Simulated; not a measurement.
# Mg2N3HBe4, r2SCAN: a self-consistent calculation at fixed positions

Program: an electronic-structure code (development build), plane waves with its own PAW datasets. The cell is a crystal's, with a point defect. It was generated, and needn't be a real material.

## Input

Lengths are in Å, energies in eV and positions fractional. Keys for the starting density, mixing and convergence are left out.

```yaml
crystal:
  lattice:
    - [4.463141, 2.555851, -0.057054]
    - [-1.511496, 2.597043, -0.025609]
    - [-0.027069, -0.066539, 5.129712]
  atoms:
    - { symbol: Mg, position: [0.987344, 0.996939, 0.997766] }
    - { symbol: Mg, position: [0.495119, 0.521019, 0.004217] }
    - { symbol: "N", position: [0.164123, 0.498949, 0.271251] }
    - { symbol: "N", position: [0.672984, 0.995877, 0.268416] }
    - { symbol: "N", position: [0.335819, 0.006515, 0.730721] }
    - { symbol: H, position: [0.838027, 0.507119, 0.726138] }
    - { symbol: Be, position: [0.155738, 0.497652, 0.614507] }
    - { symbol: Be, position: [0.65967, 0.006584, 0.626809] }
    - { symbol: Be, position: [0.337028, 0.985213, 0.381849] }
    - { symbol: Be, position: [0.829056, 0.464902, 0.37649] }
kpoints:
  mp_grid: { grid: [4, 6, 4], shift: [0.5, 0.0, 0.5] }
magnetization:
  spin_polarized: false
scf:
  occupations: { method: fermi_dirac, width: 0.0833 }
  lower_state_search: "off"
hamiltonian:
  pseudopotentials: { kind: paw }
  xc: r2scan
basis:
  ecutwfc: 500
```

## Result

- Free energy: -5401.4171 eV per cell, -540.1417 eV per atom (its zero depends on the PAW datasets)
- Energy extrapolated to zero smearing: -5401.4053 eV per cell
- Valence electrons: 44
- k-points at the start of the run: 48
- Spin: not polarised

Electrons near each atom are the smooth valence density's integral over a sphere (radii in Å: Mg 1.40, N 1.02, H 0.66, Be 1.31). The spheres may overlap, only waves up to 11 Å⁻¹ are summed, and the values aren't ionic charges.

| Atom | Electrons |
|---|---|
| Mg 1 | 9.49 |
| Mg 2 | 9.54 |
| N 3 | 5.10 |
| N 4 | 5.10 |
| N 5 | 5.07 |
| H 6 | 0.66 |
| Be 7 | 2.97 |
| Be 8 | 2.82 |
| Be 9 | 3.27 |
| Be 10 | 3.17 |

Long-wave Fourier components of the smooth valence density, as its integral over the cell times exp(-iG·r), in electrons:

| h k l | d, Å | Re | Im |
|---|---|---|---|
| 1 0 0 | 5.142 | -1.63 | -2.39 |
| 0 0 1 | 5.128 | 11.7 | -3.62 |
| 1 0 -1 | 3.672 | -2.68 | 2.28 |
| 1 0 1 | 3.591 | 2.74 | -0.68 |
| 0 1 0 | 3.005 | 3.05 | 0.91 |
| 0 1 -1 | 2.612 | -0.26 | -1.81 |
| 1 -1 0 | 2.602 | 7.65 | 3.83 |
| 1 1 0 | 2.586 | 7.49 | 2.24 |
| 0 1 1 | 2.573 | 0.06 | 3.92 |
| 2 0 0 | 2.571 | 7.54 | -0.47 |
| 0 0 2 | 2.564 | 3.82 | 0.45 |
| 1 1 -1 | 2.333 | 6.72 | -0.98 |
| 1 -1 1 | 2.324 | 20.4 | 2.21 |
| 2 0 -1 | 2.319 | 20.1 | 0.37 |

This state isn't known to be the ground state.
